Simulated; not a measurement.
# VK3O8C, a composed functional: a self-consistent calculation at fixed positions

Program: an electronic-structure code (development build), plane waves with its own PAW datasets. The cell is disordered. It was generated, and needn't be a real material.

## Input

Lengths are in Å, energies in eV and positions fractional. Keys for the starting density, mixing and convergence are left out.

```yaml
crystal:
  lattice:
    - [6.197879, 0.465748, -1.109812]
    - [0.285664, 6.571335, 0.059783]
    - [-0.646833, -0.96776, 5.569261]
  atoms:
    - { symbol: V, position: [0.23364, 0.316085, 0.282159] }
    - { symbol: K, position: [0.78315, 0.049081, 0.121993] }
    - { symbol: K, position: [0.345153, 0.817415, 0.389081] }
    - { symbol: K, position: [0.862625, 0.405774, 0.729946] }
    - { symbol: O, position: [0.995887, 0.641157, 0.451234] }
    - { symbol: O, position: [0.71792, 0.622244, 0.226607] }
    - { symbol: O, position: [0.098204, 0.809212, 0.899605] }
    - { symbol: O, position: [0.517085, 0.169324, 0.680697] }
    - { symbol: O, position: [0.359055, 0.678421, 0.843107] }
    - { symbol: O, position: [0.320625, 0.396501, 0.729579] }
    - { symbol: O, position: [0.344008, 0.161258, 0.889551] }
    - { symbol: O, position: [0.783117, 0.818398, 0.670671] }
    - { symbol: C, position: [0.459523, 0.47115, 0.075477] }
kpoints:
  mp_grid: { grid: [3, 3, 4], shift: [0.5, 0.0, 0.5] }
magnetization:
  spin_polarized: false
scf:
  occupations: { method: gaussian, width: 0.013 }
  lower_state_search: "off"
hamiltonian:
  pseudopotentials: { kind: paw }
  xc:
    exchange: { pbe: { weight: 1.0, kappa: 1.224, mu: 0.1499 } }
    correlation: lyp
basis:
  ecutwfc: 420
```

## Result

- Free energy: -12185.5088 eV per cell, -937.3468 eV per atom (its zero depends on the PAW datasets)
- Energy extrapolated to zero smearing: -12185.5085 eV per cell
- Valence electrons: 92
- k-points at the start of the run: 18
- Spin: not polarised

Electrons near each atom are the smooth valence density's integral over a sphere (radii in Å: V 1.40, K 1.40, O 0.95, C 1.06). The spheres may overlap, only waves up to 11 Å⁻¹ are summed, and the values aren't ionic charges.

| Atom | Electrons |
|---|---|
| V 1 | 11.50 |
| K 2 | 7.83 |
| K 3 | 7.87 |
| K 4 | 7.84 |
| O 5 | 5.27 |
| O 6 | 5.30 |
| O 7 | 5.24 |
| O 8 | 5.33 |
| O 9 | 5.27 |
| O 10 | 5.34 |
| O 11 | 5.32 |
| O 12 | 5.25 |
| C 13 | 3.10 |

Long-wave Fourier components of the smooth valence density, as its integral over the cell times exp(-iG·r), in electrons:

| h k l | d, Å | Re | Im |
|---|---|---|---|
| 0 1 0 | 6.471 | -8.30 | 0.26 |
| 1 0 0 | 6.016 | -4.37 | -10.6 |
| 0 0 1 | 5.381 | 1.06 | 4.91 |
| 1 0 -1 | 4.731 | -1.36 | 2.67 |
| 1 1 0 | 4.567 | -10.5 | 12.5 |
| 0 1 -1 | 4.453 | 4.11 | -4.33 |
| 1 -1 0 | 4.260 | 4.74 | -1.96 |
| 1 1 -1 | 4.189 | 17.4 | -0.93 |
| 0 1 1 | 3.881 | 5.36 | -3.89 |
| 1 0 1 | 3.543 | -4.18 | -2.77 |
| 1 -1 -1 | 3.533 | -2.62 | 10.8 |
| 0 2 0 | 3.235 | -13.8 | 3.61 |
| 1 -1 1 | 3.176 | 14.5 | -6.34 |
| 1 1 1 | 3.044 | 5.06 | 4.88 |

This state isn't known to be the ground state.
